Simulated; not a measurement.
# Na2C4Ag2N4P, r2SCAN: a self-consistent calculation at fixed positions

Program: an electronic-structure code (development build), plane waves with its own PAW datasets. The cell is a crystal's, with a point defect. It was generated, and needn't be a real material.

## Input

Lengths are in Å, energies in eV and positions fractional. Keys for the starting density, mixing and convergence are left out.

```yaml
crystal:
  lattice:
    - [-0.007307, 3.869579, 0.002646]
    - [3.423138, -1.941262, -0.003059]
    - [0.654855, -0.013586, -18.119996]
  atoms:
    - { symbol: Na, position: [0.967658, 0.001597, 0.250222] }
    - { symbol: Na, position: [0.038471, 0.994315, 0.749472] }
    - { symbol: C, position: [0.812215, 0.381766, 0.889751] }
    - { symbol: C, position: [0.415318, 0.614419, 0.607396] }
    - { symbol: C, position: [0.204434, 0.614183, 0.108039] }
    - { symbol: C, position: [0.573421, 0.377997, 0.391962] }
    - { symbol: Ag, position: [0.496305, 0.502286, 0.50198] }
    - { symbol: Ag, position: [0.999502, 0.499323, 0.99987] }
    - { symbol: "N", position: [0.681023, 0.310068, 0.828443] }
    - { symbol: "N", position: [0.381436, 0.677259, 0.670813] }
    - { symbol: "N", position: [0.307118, 0.680463, 0.172965] }
    - { symbol: "N", position: [0.635098, 0.327672, 0.32811] }
    - { symbol: P, position: [0.255394, 0.178947, 0.909787] }
kpoints:
  mp_grid: { grid: [5, 5, 1], shift: [0.0, 0.5, 0.5] }
magnetization:
  spin_polarized: false
scf:
  occupations: { method: methfessel_paxton, width: 0.0364 }
  lower_state_search: "off"
hamiltonian:
  pseudopotentials: { kind: paw }
  xc: r2scan
total_charge: 1
basis:
  ecutwfc: 500
```

## Result

- Free energy: -21488.7757 eV per cell, -1652.9827 eV per atom (its zero depends on the PAW datasets)
- Energy extrapolated to zero smearing: -21488.7760 eV per cell
- Valence electrons: 96
- k-points at the start of the run: 13
- Spin: not polarised

Electrons near each atom are the smooth valence density's integral over a sphere (radii in Å: Na 1.40, C 1.06, Ag 1.40, N 1.02, P 1.39). The spheres may overlap, only waves up to 11 Å⁻¹ are summed, and the values aren't ionic charges.

| Atom | Electrons |
|---|---|
| Na 1 | 8.15 |
| Na 2 | 8.17 |
| C 3 | 4.64 |
| C 4 | 4.40 |
| C 5 | 4.28 |
| C 6 | 4.29 |
| Ag 7 | 18.03 |
| Ag 8 | 18.14 |
| N 9 | 5.25 |
| N 10 | 5.20 |
| N 11 | 5.08 |
| N 12 | 5.13 |
| P 13 | 4.55 |

Long-wave Fourier components of the smooth valence density, as its integral over the cell times exp(-iG·r), in electrons:

| h k l | d, Å | Re | Im |
|---|---|---|---|
| 0 0 1 | 18.120 | 3.86 | 2.76 |
| 0 0 2 | 9.060 | 13.1 | 3.42 |
| 0 0 3 | 6.040 | -0.27 | 4.53 |
| 0 0 4 | 4.530 | 26.6 | 1.61 |
| 0 0 5 | 3.624 | -2.23 | 1.49 |
| 0 1 0 | 3.417 | -26.3 | -1.72 |
| 0 1 1 | 3.381 | 1.79 | -1.32 |
| 1 -1 0 | 3.373 | 5.14 | -0.54 |
| 1 0 0 | 3.362 | 2.80 | -2.84 |
| 0 1 -1 | 3.336 | 0.15 | -2.40 |
| 1 -1 -1 | 3.327 | -32.3 | -2.37 |
| 1 0 1 | 3.316 | 34.0 | -2.01 |
| 1 -1 1 | 3.304 | -30.2 | -0.07 |
| 1 0 -1 | 3.296 | 31.0 | -1.10 |

This state isn't known to be the ground state.
